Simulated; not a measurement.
# NaRuF6, r2SCAN: a self-consistent calculation at fixed positions

Program: an electronic-structure code (development build), plane waves with its own PAW datasets. The cell is a known structure type with other elements put in, at an estimated volume. It was generated, and needn't be a real material.

## Input

Lengths are in Å, energies in eV and positions fractional. Keys for the starting density, mixing and convergence are left out.

```yaml
crystal:
  lattice:
    - [3.39847083, 1.96210401, 2.24283387]
    - [-3.39847083, 1.96210401, 2.24283387]
    - [0.0, -3.92421596, 2.24283387]
  atoms:
    - { symbol: Na, position: [0.5, 0.50001, 0.5] }
    - { symbol: Ru, position: [0.0, 0.0, 0.0] }
    - { symbol: F, position: [0.2673, 0.2254, 0.9216] }
    - { symbol: F, position: [0.9216, 0.2673, 0.2254] }
    - { symbol: F, position: [0.2254, 0.9216, 0.2673] }
    - { symbol: F, position: [0.7327, 0.7746, 0.0784] }
    - { symbol: F, position: [0.0784, 0.7327, 0.7746] }
    - { symbol: F, position: [0.7746, 0.0784, 0.7327] }
kpoints:
  mp_grid: { grid: [4, 4, 4], shift: [0.5, 0.5, 0.5] }
magnetization:
  spin_polarized: false
scf:
  occupations: { method: gaussian, width: 0.0302 }
  lower_state_search: "off"
hamiltonian:
  pseudopotentials: { kind: paw }
  xc: r2scan
basis:
  ecutwfc: 500
```

## Result

- Free energy: -12224.6776 eV per cell, -1528.0847 eV per atom (its zero depends on the PAW datasets)
- Energy extrapolated to zero smearing: -12224.6753 eV per cell
- Valence electrons: 67
- k-points at the start of the run: 12
- Spin: not polarised

Electrons near each atom are the smooth valence density's integral over a sphere (radii in Å: Na 1.40, Ru 1.40, F 0.96). The spheres may overlap, only waves up to 11 Å⁻¹ are summed, and the values aren't ionic charges.

| Atom | Electrons |
|---|---|
| Na 1 | 8.12 |
| Ru 2 | 22.97 |
| F 3 | 7.12 |
| F 4 | 7.12 |
| F 5 | 7.12 |
| F 6 | 7.12 |
| F 7 | 7.12 |
| F 8 | 7.12 |

Long-wave Fourier components of the smooth valence density, as the integral over the cell of the density times exp(-iG·r), in electrons:

| h k l | d, Å | Re | Im |
|---|---|---|---|
| 0 0 1 | 4.430 | 16.2 | 0.00 |
| 0 1 0 | 4.430 | 16.2 | 0.00 |
| 1 0 0 | 4.430 | 16.2 | 0.00 |
| 1 -1 0 | 3.398 | 18.0 | 0.00 |
| 0 1 -1 | 3.398 | 18.0 | 0.00 |
| 1 0 -1 | 3.398 | 18.0 | 0.00 |
| 0 1 1 | 2.921 | 15.5 | 0.00 |
| 1 0 1 | 2.921 | 15.5 | 0.00 |
| 1 1 0 | 2.921 | 15.5 | 0.00 |
| 1 -1 1 | 2.696 | 10.5 | 0.00 |
| 1 -1 -1 | 2.696 | 10.5 | 0.00 |
| 1 1 -1 | 2.696 | 10.5 | 0.00 |
| 1 1 1 | 2.243 | -22.1 | 0.00 |
| 0 0 2 | 2.215 | 0.28 | 0.00 |

This state isn't known to be the ground state.
